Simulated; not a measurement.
# Pd2Cu2Se9K2, PBE: a self-consistent calculation at fixed positions

Program: an electronic-structure code (development build), plane waves with its own PAW datasets. The cell is a crystal's, with a point defect. It was generated, and needn't be a real material.

## Input

Lengths are in Å, energies in eV and positions fractional. Keys for the starting density, mixing and convergence are left out.

```yaml
crystal:
  lattice:
    - [6.200629, -0.105972, 0.071854]
    - [-0.125338, 7.149389, -0.183154]
    - [-1.821149, -0.185324, 8.778444]
  atoms:
    - { symbol: Pd, position: [0.504389, 0.006074, 0.504601] }
    - { symbol: Pd, position: [0.492784, 0.498686, 0.506114] }
    - { symbol: Cu, position: [0.130614, 0.281776, 0.607143] }
    - { symbol: Cu, position: [0.877706, 0.751646, 0.381771] }
    - { symbol: Se, position: [0.705152, 0.256293, 0.6313] }
    - { symbol: Se, position: [0.270531, 0.787801, 0.381222] }
    - { symbol: Se, position: [0.712515, 0.241512, 0.888543] }
    - { symbol: Se, position: [0.026552, 0.730574, 0.66274] }
    - { symbol: Se, position: [0.973944, 0.261464, 0.322776] }
    - { symbol: Se, position: [0.305387, 0.01871, 0.715701] }
    - { symbol: Se, position: [0.695803, 0.466962, 0.274547] }
    - { symbol: Se, position: [0.702615, 0.054962, 0.297996] }
    - { symbol: Se, position: [0.333455, 0.508253, 0.751924] }
    - { symbol: K, position: [0.268624, 0.23739, 0.034541] }
    - { symbol: K, position: [0.761882, 0.759376, 0.929523] }
kpoints:
  mp_grid: { grid: [3, 3, 2], shift: [0.0, 0.0, 0.0] }
magnetization:
  spin_polarized: false
scf:
  occupations: { method: fermi_dirac }
  lower_state_search: "off"
hamiltonian:
  pseudopotentials: { kind: paw }
  xc: pbe
basis:
  ecutwfc: 420
```

## Result

- Free energy: -79496.6446 eV per cell, -5299.7763 eV per atom (its zero depends on the PAW datasets)
- Energy extrapolated to zero smearing: -79496.6104 eV per cell
- Valence electrons: 236
- k-points at the start of the run: 10
- Spin: not polarised

Electrons near each atom are the smooth valence density's integral over a sphere (radii in Å: Pd 1.40, Cu 1.40, Se 1.40, K 1.40). The spheres may overlap, only waves up to 11 Å⁻¹ are summed, and the values aren't ionic charges.

| Atom | Electrons |
|---|---|
| Pd 1 | 17.73 |
| Pd 2 | 17.26 |
| Cu 3 | 18.69 |
| Cu 4 | 18.54 |
| Se 5 | 15.35 |
| Se 6 | 15.24 |
| Se 7 | 15.01 |
| Se 8 | 14.89 |
| Se 9 | 15.28 |
| Se 10 | 15.02 |
| Se 11 | 15.12 |
| Se 12 | 15.30 |
| Se 13 | 15.06 |
| K 14 | 7.83 |
| K 15 | 7.81 |

Long-wave Fourier components of the smooth valence density, as its integral over the cell times exp(-iG·r), in electrons:

| h k l | d, Å | Re | Im |
|---|---|---|---|
| 0 0 1 | 8.791 | -80.9 | 12.4 |
| 0 1 0 | 7.140 | -2.14 | -24.5 |
| 1 0 0 | 6.082 | -9.75 | 13.9 |
| 0 1 -1 | 5.682 | -17.2 | -5.09 |
| 1 0 -1 | 5.525 | -34.8 | 18.5 |
| 0 1 1 | 5.412 | 14.0 | -14.1 |
| 1 -1 0 | 4.733 | -14.5 | -11.0 |
| 1 0 1 | 4.603 | 39.5 | 0.35 |
| 1 1 0 | 4.533 | 9.66 | 9.73 |
| 0 0 2 | 4.395 | -16.0 | 18.8 |
| 1 -1 -1 | 4.388 | 3.21 | 1.55 |
| 1 1 -1 | 4.352 | 14.1 | 0.60 |
| 1 -1 1 | 3.977 | 15.8 | 0.67 |
| 1 0 -2 | 3.942 | 15.2 | -2.59 |

This state isn't known to be the ground state.
